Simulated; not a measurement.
# Rb3Cl5Zr, a composed functional: a self-consistent calculation at fixed positions

Program: an electronic-structure code (development build), plane waves with its own PAW datasets. The cell is a crystal's, with a point defect. It was generated, and needn't be a real material.

## Input

Lengths are in Å, energies in eV and positions fractional. Keys for the starting density, mixing and convergence are left out.

```yaml
crystal:
  lattice:
    - [0.012489, 5.374379, 5.358756]
    - [5.333236, 0.008707, 5.362537]
    - [5.364348, 5.409273, -0.022405]
  atoms:
    - { symbol: Rb, position: [0.237172, 0.276563, 0.240576] }
    - { symbol: Rb, position: [0.725726, 0.763805, 0.754997] }
    - { symbol: Rb, position: [0.493051, 0.505142, 0.488917] }
    - { symbol: Cl, position: [0.220258, 0.790419, 0.743345] }
    - { symbol: Cl, position: [0.79878, 0.22829, 0.7761] }
    - { symbol: Cl, position: [0.262071, 0.760131, 0.233825] }
    - { symbol: Cl, position: [0.773399, 0.777952, 0.218988] }
    - { symbol: Cl, position: [0.255029, 0.1961, 0.788647] }
    - { symbol: Zr, position: [0.996291, 0.005039, 0.009504] }
kpoints:
  mp_grid: { grid: [3, 3, 3], shift: [0.0, 0.0, 0.0] }
magnetization:
  spin_polarized: false
scf:
  occupations: { method: fermi_dirac }
  lower_state_search: "off"
hamiltonian:
  pseudopotentials: { kind: paw }
  xc:
    exchange: { pbe: { weight: 1.0, kappa: 1.124, mu: 0.2011 } }
    correlation: { pbe: { weight: 1.0, beta: 0.0379 } }
total_charge: -2
basis:
  ecutwfc: 420
```

## Result

- Free energy: -19407.7730 eV per cell, -2156.4192 eV per atom (its zero depends on the PAW datasets)
- Energy extrapolated to zero smearing: -19407.6089 eV per cell
- Valence electrons: 76
- k-points at the start of the run: 14
- Spin: not polarised

Electrons near each atom are the smooth valence density's integral over a sphere (radii in Å: Rb 1.40, Cl 1.28, Zr 1.40). The spheres may overlap, only waves up to 11 Å⁻¹ are summed, and the values aren't ionic charges.

| Atom | Electrons |
|---|---|
| Rb 1 | 7.47 |
| Rb 2 | 7.47 |
| Rb 3 | 7.62 |
| Cl 4 | 6.32 |
| Cl 5 | 6.37 |
| Cl 6 | 6.33 |
| Cl 7 | 6.34 |
| Cl 8 | 6.35 |
| Zr 9 | 10.37 |

Long-wave Fourier components of the smooth valence density, as its integral over the cell times exp(-iG·r), in electrons:

| h k l | d, Å | Re | Im |
|---|---|---|---|
| 0 0 1 | 6.231 | 7.31 | 4.58 |
| 1 1 1 | 6.197 | 6.15 | 4.13 |
| 0 1 0 | 6.183 | 7.95 | 5.89 |
| 1 0 0 | 6.178 | 5.38 | -6.15 |
| 1 0 1 | 5.387 | 9.07 | 1.15 |
| 1 1 0 | 5.372 | 9.22 | -1.96 |
| 0 1 1 | 5.342 | 19.7 | 2.78 |
| 0 1 -1 | 3.813 | 10.6 | -4.68 |
| 1 1 2 | 3.809 | 19.1 | 1.31 |
| 2 1 1 | 3.795 | 10.5 | 6.78 |
| 1 0 -1 | 3.795 | 18.9 | 0.09 |
| 1 2 1 | 3.781 | 19.1 | -2.38 |
| 1 -1 0 | 3.778 | 18.8 | 1.98 |
| 1 0 2 | 3.258 | 0.49 | 2.68 |

This state isn't known to be the ground state.
